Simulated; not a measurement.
# TmS2Cs, r2SCAN with spin-orbit coupling: a self-consistent calculation at fixed positions

Program: an electronic-structure code (development build), plane waves with its own PAW datasets. The cell is a known structure type with other elements put in, at an estimated volume. It was generated, and needn't be a real material.

## Input

Lengths are in Å, energies in eV and positions fractional. Keys for the starting density, mixing and convergence are left out.

```yaml
crystal:
  lattice:
    - [2.036051, 3.52654, 0.0]
    - [-2.036051, 3.52654, 0.0]
    - [-2.036051, 1.17551, 7.60991]
  atoms:
    - { symbol: Tm, position: [0.5, 0.0, 0.5], spin: 2, spin_axis: [-0.25563, 0.14759, 0.95544] }
    - { symbol: S, position: [0.2315, 0.537, 0.6945] }
    - { symbol: S, position: [0.7685, 0.463, 0.3055] }
    - { symbol: Cs, position: [0.0, 0.0, 0.0] }
kpoints:
  mp_grid: { grid: [5, 5, 3], shift: [0.0, 0.0, 0.5] }
magnetization:
  noncollinear: true
  spin_orbit: true
scf:
  occupations: { method: fermi_dirac, width: 0.0269 }
hamiltonian:
  pseudopotentials: { kind: paw_fr }
  xc: r2scan
basis:
  ecutwfc: 500
```

## Result

- Free energy: -20392.0850 eV per cell, -5098.0212 eV per atom (its zero depends on the PAW datasets)
- Energy extrapolated to zero smearing: -20392.0850 eV per cell
- Valence electrons: 44
- k-points at the start of the run: 38
- Spin: spinor wavefunctions
- Total spin moment of the cell: about (-0.5, 0.3, 1.8) μB

Electrons near each atom are the smooth valence density's integral over a sphere (radii in Å: Tm 1.40, S 1.32, Cs 1.40). The spheres may overlap, only waves up to 11 Å⁻¹ are summed, and the values aren't ionic charges. The spin moments are the program's own, under a smooth weight round each atom that overlaps its neighbours', so an atom can show some of a neighbour's spin and they needn't add up to the total.

| Atom | Electrons | Spin moment (x, y, z), μB |
|---|---|---|
| Tm 1 | 20.61 | -0.46, 0.26, 1.69 |
| S 2 | 5.39 | -0.01, 0.01, 0.03 |
| S 3 | 5.39 | -0.01, 0.01, 0.03 |
| Cs 4 | 6.74 | 0.00, 0.00, 0.00 |

Long-wave Fourier components of the smooth valence density, as the integral over the cell of the density times exp(-iG·r), in electrons:

| h k l | d, Å | Re | Im |
|---|---|---|---|
| 0 0 1 | 7.610 | -17.5 | 0.00 |
| 0 0 2 | 3.805 | 16.1 | 0.00 |
| 0 1 1 | 3.485 | -12.1 | 0.00 |
| 1 0 0 | 3.485 | -12.1 | 0.00 |
| 1 1 0 | 3.485 | -12.1 | 0.00 |
| 0 1 0 | 3.369 | 14.0 | 0.00 |
| 1 0 -1 | 3.369 | 14.0 | 0.00 |
| 1 1 1 | 3.369 | 14.0 | 0.00 |
| 0 1 2 | 3.000 | 23.4 | 0.00 |
| 1 0 1 | 3.000 | 23.4 | 0.00 |
| 1 1 -1 | 3.000 | 23.4 | 0.00 |
| 0 1 -1 | 2.791 | -9.81 | 0.00 |
| 1 0 -2 | 2.791 | -9.82 | 0.00 |
| 1 1 2 | 2.791 | -9.82 | 0.00 |

This state isn't known to be the ground state. An open f shell has many self-consistent states, and a run often ends in a higher one.
